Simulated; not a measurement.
# Rh6V2, HSE06: a self-consistent calculation at fixed positions

Program: an electronic-structure code (development build), plane waves with its own PAW datasets. The cell is a known structure type with other elements put in, at an estimated volume. It was generated, and needn't be a real material.

## Input

Lengths are in Å, energies in eV and positions fractional. Keys for the starting density, mixing and convergence are left out.

```yaml
crystal:
  lattice:
    - [2.711667, 4.696744, 0.0]
    - [-2.711667, 4.696744, 0.0]
    - [0.0, 0.0, 4.33412]
  atoms:
    - { symbol: Rh, position: [0.833, 0.833, 0.25] }
    - { symbol: Rh, position: [0.167, 0.666, 0.75] }
    - { symbol: Rh, position: [0.334, 0.833, 0.25] }
    - { symbol: Rh, position: [0.167, 0.167, 0.75] }
    - { symbol: Rh, position: [0.833, 0.334, 0.25] }
    - { symbol: Rh, position: [0.666, 0.167, 0.75] }
    - { symbol: V, position: [0.3333, 0.3334, 0.25] }
    - { symbol: V, position: [0.6666, 0.6667, 0.75] }
kpoints:
  mp_grid: { grid: [2, 2, 3], shift: [0, 0, 0] }
magnetization:
  spin_polarized: false
scf:
  occupations: { method: cold, width: 0.161 }
hamiltonian:
  pseudopotentials: { kind: paw }
  xc: hse06
basis:
  ecutwfc: 420
```

## Result

The hybrid ran on the mesh above. Its free energy and density were then corrected to a 4×4×4 mesh, by adding the change that a PBE run showed between the two meshes.

- Free energy: -44253.6579 eV per cell, -5531.7072 eV per atom (its zero depends on the PAW datasets)
- Valence electrons: 128
- k-points at the start of the run: 6
- Spin: not polarised

Electrons near each atom are the smooth valence density's integral over a sphere (radii in Å: Rh 1.40, V 1.40). The spheres may overlap, only waves up to 11 Å⁻¹ are summed, and the values aren't ionic charges.

| Atom | Electrons |
|---|---|
| Rh 1 | 16.49 |
| Rh 2 | 16.49 |
| Rh 3 | 16.49 |
| Rh 4 | 16.49 |
| Rh 5 | 16.49 |
| Rh 6 | 16.49 |
| V 7 | 12.25 |
| V 8 | 12.25 |

Long-wave Fourier components of the smooth valence density, as the integral over the cell of the density times exp(-iG·r), in electrons:

| h k l | d, Å | Re | Im |
|---|---|---|---|
| 0 1 0 | 4.697 | 3.15 | 0.00 |
| 1 0 0 | 4.697 | 3.15 | 0.00 |
| 1 1 0 | 4.697 | 3.15 | 0.00 |
| 0 1 1 | 3.185 | 4.67 | 0.00 |
| 0 1 -1 | 3.185 | -4.67 | 0.00 |
| 1 0 1 | 3.185 | 4.67 | 0.00 |
| 1 0 -1 | 3.185 | -4.67 | 0.00 |
| 1 1 1 | 3.185 | -4.67 | 0.00 |
| 1 1 -1 | 3.185 | 4.67 | 0.00 |
| 1 -1 0 | 2.712 | -4.29 | 0.01 |
| 1 2 0 | 2.712 | -4.29 | 0.00 |
| 2 1 0 | 2.712 | -4.29 | 0.00 |
| 0 2 0 | 2.348 | -31.5 | 0.00 |
| 2 0 0 | 2.348 | -31.5 | 0.00 |

This state isn't known to be the ground state.
